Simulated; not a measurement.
# Mn2WCa, a composed functional: a self-consistent calculation at fixed positions

Program: an electronic-structure code (development build), plane waves with its own PAW datasets. The cell is a known structure type with other elements put in, then strained and with its atoms displaced. It was generated, and needn't be a real material.

## Input

Lengths are in Å, energies in eV and positions fractional. Keys for the starting density, mixing and convergence are left out.

```yaml
crystal:
  lattice:
    - [-0.032172, 3.106879, 3.119513]
    - [3.108938, -0.035848, 3.123189]
    - [3.073132, 3.07475, -4.2e-05]
  atoms:
    - { symbol: Mn, position: [0.233473, 0.296014, 0.255368], spin: 4.5 }
    - { symbol: Mn, position: [0.795362, 0.697362, 0.801517], spin: -4.5 }
    - { symbol: W, position: [0.023993, 0.958697, 0.0802], spin: 1.0 }
    - { symbol: Ca, position: [0.487074, 0.438266, 0.552869], spin: 0.0 }
kpoints:
  mp_grid: { grid: [5, 5, 5], shift: [0, 0, 0] }
magnetization:
  spin_polarized: true
scf:
  occupations: { method: fermi_dirac, width: 0.1249 }
hamiltonian:
  pseudopotentials: { kind: paw }
  xc: { preset: r2scan0, exx: 0.28 }
basis:
  ecutwfc: 500
```

## Result

- Free energy: -20014.3615 eV per cell, -5003.5904 eV per atom (its zero depends on the PAW datasets)
- Energy extrapolated to zero smearing: -20014.3436 eV per cell
- Valence electrons: 54
- k-points at the start of the run: 63
- Spin: collinear
- Total spin moment of the cell: about -4.6 μB

Electrons near each atom are the smooth valence density's integral over a sphere (radii in Å: Mn 1.40, W 1.40, Ca 1.40). The spheres may overlap, only waves up to 11 Å⁻¹ are summed, and the values aren't ionic charges. The spin moments are the program's own, from other spheres that don't overlap.

| Atom | Electrons | Spin moment, μB |
|---|---|---|
| Mn 1 | 14.74 | -3.66 |
| Mn 2 | 14.64 | -3.80 |
| W 3 | 12.60 | 1.59 |
| Ca 4 | 9.11 | 0.08 |

Long-wave Fourier components of the smooth valence density, as its integral over the cell times exp(-iG·r), in electrons:

| h k l | d, Å | Re | Im |
|---|---|---|---|
| 0 1 0 | 3.623 | -4.53 | -0.33 |
| 1 0 0 | 3.617 | 6.70 | -2.27 |
| 0 0 1 | 3.567 | 4.80 | -2.74 |
| 1 1 1 | 3.567 | 1.02 | -4.07 |
| 1 1 0 | 3.121 | -8.22 | 4.95 |
| 1 0 1 | 3.108 | -7.60 | -0.81 |
| 0 1 1 | 3.107 | -7.46 | 1.75 |
| 1 -1 0 | 2.222 | 22.6 | -4.73 |
| 0 1 -1 | 2.204 | 20.8 | 8.80 |
| 1 2 1 | 2.203 | 23.4 | -2.14 |
| 2 1 1 | 2.201 | 23.0 | -6.86 |
| 1 0 -1 | 2.201 | 24.4 | 4.67 |
| 1 1 2 | 2.174 | 21.3 | -10.9 |
| 1 -1 1 | 1.887 | 7.56 | -3.15 |

This state isn't known to be the ground state.
